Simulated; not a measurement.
# LuNaS2N, a composed functional: a self-consistent calculation at fixed positions

Program: an electronic-structure code (development build), plane waves with its own PAW datasets. The cell is a crystal's, with a point defect. It was generated, and needn't be a real material.

## Input

Lengths are in Å, energies in eV and positions fractional. Keys for the starting density, mixing and convergence are left out.

```yaml
crystal:
  lattice:
    - [4.161423, 0.000836, -0.000287]
    - [-2.079987, 3.602342, -0.000221]
    - [-0.00097, -2.402552, 7.076683]
  atoms:
    - { symbol: Lu, position: [0.499231, 0.032608, 0.491715] }
    - { symbol: Na, position: [0.001477, 0.027081, 0.000266] }
    - { symbol: S, position: [0.263648, 0.520401, 0.735417] }
    - { symbol: S, position: [0.751414, 0.502419, 0.262582] }
    - { symbol: "N", position: [0.432381, 0.896055, 0.147926] }
kpoints:
  mp_grid: { grid: [5, 5, 3], shift: [0.0, 0.0, 0.0] }
magnetization:
  spin_polarized: false
scf:
  occupations: { method: tetrahedron }
  lower_state_search: "off"
hamiltonian:
  pseudopotentials: { kind: paw }
  xc: { exchange: { b88: 0.3, pbe: 0.7 }, correlation: pbe }
basis:
  ecutwfc: 420
```

## Result

- Free energy: -18422.7778 eV per cell, -3684.5556 eV per atom (its zero depends on the PAW datasets)
- Valence electrons: 51
- k-points at the start of the run: 38
- Spin: not polarised

Electrons near each atom are the smooth valence density's integral over a sphere (radii in Å: Lu 1.40, Na 1.40, S 1.32, N 1.02). The spheres may overlap, only waves up to 11 Å⁻¹ are summed, and the values aren't ionic charges.

| Atom | Electrons |
|---|---|
| Lu 1 | 22.68 |
| Na 2 | 8.26 |
| S 3 | 5.22 |
| S 4 | 5.23 |
| N 5 | 4.45 |

Long-wave Fourier components of the smooth valence density, as its integral over the cell times exp(-iG·r), in electrons:

| h k l | d, Å | Re | Im |
|---|---|---|---|
| 0 0 1 | 7.076 | -12.6 | -4.86 |
| 1 0 0 | 3.553 | -15.3 | -1.83 |
| 1 -1 0 | 3.552 | -15.1 | -1.79 |
| 0 1 -1 | 3.552 | -10.1 | 7.43 |
| 0 0 2 | 3.538 | 17.9 | -1.83 |
| 1 0 -1 | 3.413 | 18.2 | -4.18 |
| 1 -1 1 | 3.412 | 16.8 | 9.04 |
| 0 1 0 | 3.411 | 21.4 | -2.12 |
| 1 0 1 | 2.981 | 26.0 | 2.36 |
| 0 1 -2 | 2.981 | 25.1 | -4.81 |
| 1 -1 -1 | 2.981 | 26.1 | 1.63 |
| 1 0 -2 | 2.748 | -6.80 | -0.66 |
| 1 -1 2 | 2.747 | -6.75 | -1.53 |
| 0 1 1 | 2.747 | -6.42 | 0.56 |

This state isn't known to be the ground state.
